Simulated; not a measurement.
# BaThO3, r2SCAN: a self-consistent calculation at fixed positions

Program: an electronic-structure code (development build), plane waves with its own PAW datasets. The cell is strained, with displaced atoms. It was generated, and needn't be a real material.

## Input

Lengths are in Å, energies in eV and positions fractional. Keys for the starting density, mixing and convergence are left out.

```yaml
crystal:
  lattice:
    - [4.48505, -0.080557, 0.028565]
    - [-0.080557, 4.422516, -0.066133]
    - [0.028565, -0.066133, 4.652932]
  atoms:
    - { symbol: Ba, position: [0.005061, 0.976713, 0.002836] }
    - { symbol: Th, position: [0.477246, 0.525591, 0.480677] }
    - { symbol: O, position: [0.542542, 0.459614, 0.999008] }
    - { symbol: O, position: [0.015081, 0.553471, 0.499999] }
    - { symbol: O, position: [0.430799, 0.02046, 0.486807] }
kpoints:
  mp_grid: { grid: [4, 4, 4], shift: [0.0, 0.5, 0.5] }
magnetization:
  spin_polarized: false
scf:
  occupations: { method: fermi_dirac }
  lower_state_search: "off"
hamiltonian:
  pseudopotentials: { kind: paw }
  xc: r2scan
basis:
  ecutwfc: 500
```

## Result

- Free energy: -20924.0847 eV per cell, -4184.8169 eV per atom (its zero depends on the PAW datasets)
- Energy extrapolated to zero smearing: -20924.0847 eV per cell
- Valence electrons: 40
- k-points at the start of the run: 32
- Spin: not polarised

Electrons near each atom are the smooth valence density's integral over a sphere (radii in Å: Ba 1.40, Th 1.40, O 0.95). The spheres may overlap, only waves up to 11 Å⁻¹ are summed, and the values aren't ionic charges.

| Atom | Electrons |
|---|---|
| Ba 1 | 7.30 |
| Th 2 | 8.94 |
| O 3 | 5.68 |
| O 4 | 5.78 |
| O 5 | 5.77 |

Long-wave Fourier components of the smooth valence density, as its integral over the cell times exp(-iG·r), in electrons:

| h k l | d, Å | Re | Im |
|---|---|---|---|
| 0 0 1 | 4.651 | -6.67 | -1.41 |
| 1 0 0 | 4.483 | -5.91 | -2.55 |
| 0 1 0 | 4.419 | -6.15 | 1.64 |
| 0 1 -1 | 3.251 | 3.37 | -2.42 |
| 1 0 1 | 3.247 | 3.00 | 5.13 |
| 1 0 -1 | 3.209 | 3.39 | 3.47 |
| 1 -1 0 | 3.205 | 3.46 | -5.51 |
| 0 1 1 | 3.159 | 3.18 | -2.29 |
| 1 1 0 | 3.092 | 3.72 | 0.80 |
| 1 -1 1 | 2.676 | 11.0 | -0.33 |
| 1 -1 -1 | 2.604 | 10.9 | -0.11 |
| 1 1 -1 | 2.589 | 11.5 | -0.15 |
| 1 1 1 | 2.561 | 11.2 | -0.23 |
| 0 0 2 | 2.326 | 14.9 | 1.08 |

This state isn't known to be the ground state.
